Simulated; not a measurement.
# Ca2Zn2Si2, PBE: a self-consistent calculation at fixed positions

Program: an electronic-structure code (development build), plane waves with its own PAW datasets. The cell is a known structure type with other elements put in, at an estimated volume. It was generated, and needn't be a real material.

## Input

Lengths are in Å, energies in eV and positions fractional. Keys for the starting density, mixing and convergence are left out.

```yaml
crystal:
  lattice:
    - [4.459472, 0.0, 0.0]
    - [-2.229736, 3.862018, 0.0]
    - [0.0, 0.0, 7.307594]
  atoms:
    - { symbol: Ca, position: [0.0, 0.0, 0.247] }
    - { symbol: Ca, position: [0.0, 0.0, 0.747] }
    - { symbol: Zn, position: [0.3333, 0.6667, 0.0518] }
    - { symbol: Zn, position: [0.6666, 0.3333, 0.5518] }
    - { symbol: Si, position: [0.3333, 0.6667, 0.467] }
    - { symbol: Si, position: [0.6666, 0.3333, 0.967] }
kpoints:
  mp_grid: { grid: [5, 5, 3], shift: [0.0, 0.0, 0.0] }
magnetization:
  spin_polarized: false
scf:
  occupations: { method: cold, width: 0.2025 }
  lower_state_search: "off"
hamiltonian:
  pseudopotentials: { kind: paw }
  xc: pbe
basis:
  ecutwfc: 420
```

## Result

- Free energy: -11545.7991 eV per cell, -1924.2998 eV per atom (its zero depends on the PAW datasets)
- Energy extrapolated to zero smearing: -11545.7997 eV per cell
- Valence electrons: 52
- k-points at the start of the run: 24
- Spin: not polarised

Electrons near each atom are the smooth valence density's integral over a sphere (radii in Å: Ca 1.40, Zn 1.40, Si 1.40). The spheres may overlap, only waves up to 11 Å⁻¹ are summed, and the values aren't ionic charges.

| Atom | Electrons |
|---|---|
| Ca 1 | 8.48 |
| Ca 2 | 8.48 |
| Zn 3 | 11.25 |
| Zn 4 | 11.25 |
| Si 5 | 3.21 |
| Si 6 | 3.21 |

Long-wave Fourier components of the smooth valence density, as the integral over the cell of the density times exp(-iG·r), in electrons:

| h k l | d, Å | Re | Im |
|---|---|---|---|
| 0 1 0 | 3.862 | 2.03 | 0.00 |
| 1 0 0 | 3.862 | 2.02 | 0.00 |
| 1 -1 0 | 3.862 | 2.02 | 0.00 |
| 0 0 2 | 3.654 | 4.89 | -10.4 |
| 0 1 1 | 3.414 | 5.59 | 12.2 |
| 0 1 -1 | 3.414 | -5.59 | 12.2 |
| 1 0 1 | 3.414 | -5.58 | -12.2 |
| 1 0 -1 | 3.414 | 5.59 | -12.2 |
| 1 -1 1 | 3.414 | 5.58 | 12.2 |
| 1 -1 -1 | 3.414 | -5.59 | 12.2 |
| 0 1 2 | 2.654 | -16.9 | 4.07 |
| 0 1 -2 | 2.654 | -16.9 | -4.07 |
| 1 0 2 | 2.654 | -16.9 | 4.07 |
| 1 0 -2 | 2.654 | -16.9 | -4.08 |

This state isn't known to be the ground state.
